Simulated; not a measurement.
# FeF6Rb2Na, PBE: a self-consistent calculation at fixed positions

Program: an electronic-structure code (development build), plane waves with its own PAW datasets. The cell is strained, with displaced atoms. It was generated, and needn't be a real material.

## Input

Lengths are in Å, energies in eV and positions fractional. Keys for the starting density, mixing and convergence are left out.

```yaml
crystal:
  lattice:
    - [0.003709, 4.203423, 4.208524]
    - [4.208916, 0.003725, 4.208508]
    - [4.207828, 4.202319, 0.004812]
  atoms:
    - { symbol: Fe, position: [0.008797, 0.000628, 0.993569] }
    - { symbol: F, position: [0.780377, 0.218234, 0.241552] }
    - { symbol: F, position: [0.223955, 0.778862, 0.244765] }
    - { symbol: F, position: [0.240139, 0.778022, 0.759911] }
    - { symbol: F, position: [0.773245, 0.236269, 0.753375] }
    - { symbol: F, position: [0.23162, 0.234156, 0.772428] }
    - { symbol: F, position: [0.757365, 0.779557, 0.236689] }
    - { symbol: Rb, position: [0.25297, 0.256414, 0.242187] }
    - { symbol: Rb, position: [0.763077, 0.738338, 0.761094] }
    - { symbol: Na, position: [0.482406, 0.507747, 0.514823] }
kpoints:
  mp_grid: { grid: [4, 4, 4], shift: [0.0, 0.5, 0.0] }
magnetization:
  spin_polarized: false
scf:
  occupations: { method: fermi_dirac }
  lower_state_search: "off"
hamiltonian:
  pseudopotentials: { kind: paw }
  xc: pbe
basis:
  ecutwfc: 420
```

## Result

- Free energy: -17359.8295 eV per cell, -1735.9830 eV per atom (its zero depends on the PAW datasets)
- Energy extrapolated to zero smearing: -17359.6962 eV per cell
- Valence electrons: 85
- k-points at the start of the run: 32
- Spin: not polarised

Electrons near each atom are the smooth valence density's integral over a sphere (radii in Å: Fe 1.40, F 0.96, Rb 1.40, Na 1.40). The spheres may overlap, only waves up to 11 Å⁻¹ are summed, and the values aren't ionic charges.

| Atom | Electrons |
|---|---|
| Fe 1 | 16.13 |
| F 2 | 6.68 |
| F 3 | 6.69 |
| F 4 | 6.70 |
| F 5 | 6.68 |
| F 6 | 6.70 |
| F 7 | 6.68 |
| Rb 8 | 7.47 |
| Rb 9 | 7.47 |
| Na 10 | 8.51 |

Long-wave Fourier components of the smooth valence density, as its integral over the cell times exp(-iG·r), in electrons:

| h k l | d, Å | Re | Im |
|---|---|---|---|
| 1 1 1 | 4.860 | 9.00 | -0.15 |
| 1 0 0 | 4.854 | 10.9 | -1.63 |
| 0 1 0 | 4.854 | 11.1 | 0.17 |
| 0 0 1 | 4.852 | 9.16 | 1.19 |
| 0 1 1 | 4.207 | 21.5 | -2.16 |
| 1 1 0 | 4.206 | 21.5 | -0.95 |
| 1 0 1 | 4.201 | 21.5 | -0.33 |
| 1 2 1 | 2.976 | 15.9 | -0.57 |
| 2 1 1 | 2.974 | 15.3 | -2.13 |
| 1 1 2 | 2.973 | 15.2 | -0.79 |
| 1 0 -1 | 2.973 | 15.2 | -0.06 |
| 1 -1 0 | 2.972 | 15.9 | 0.98 |
| 0 1 -1 | 2.971 | 15.4 | 0.93 |
| 2 2 1 | 2.538 | 3.18 | -1.07 |

This state isn't known to be the ground state.
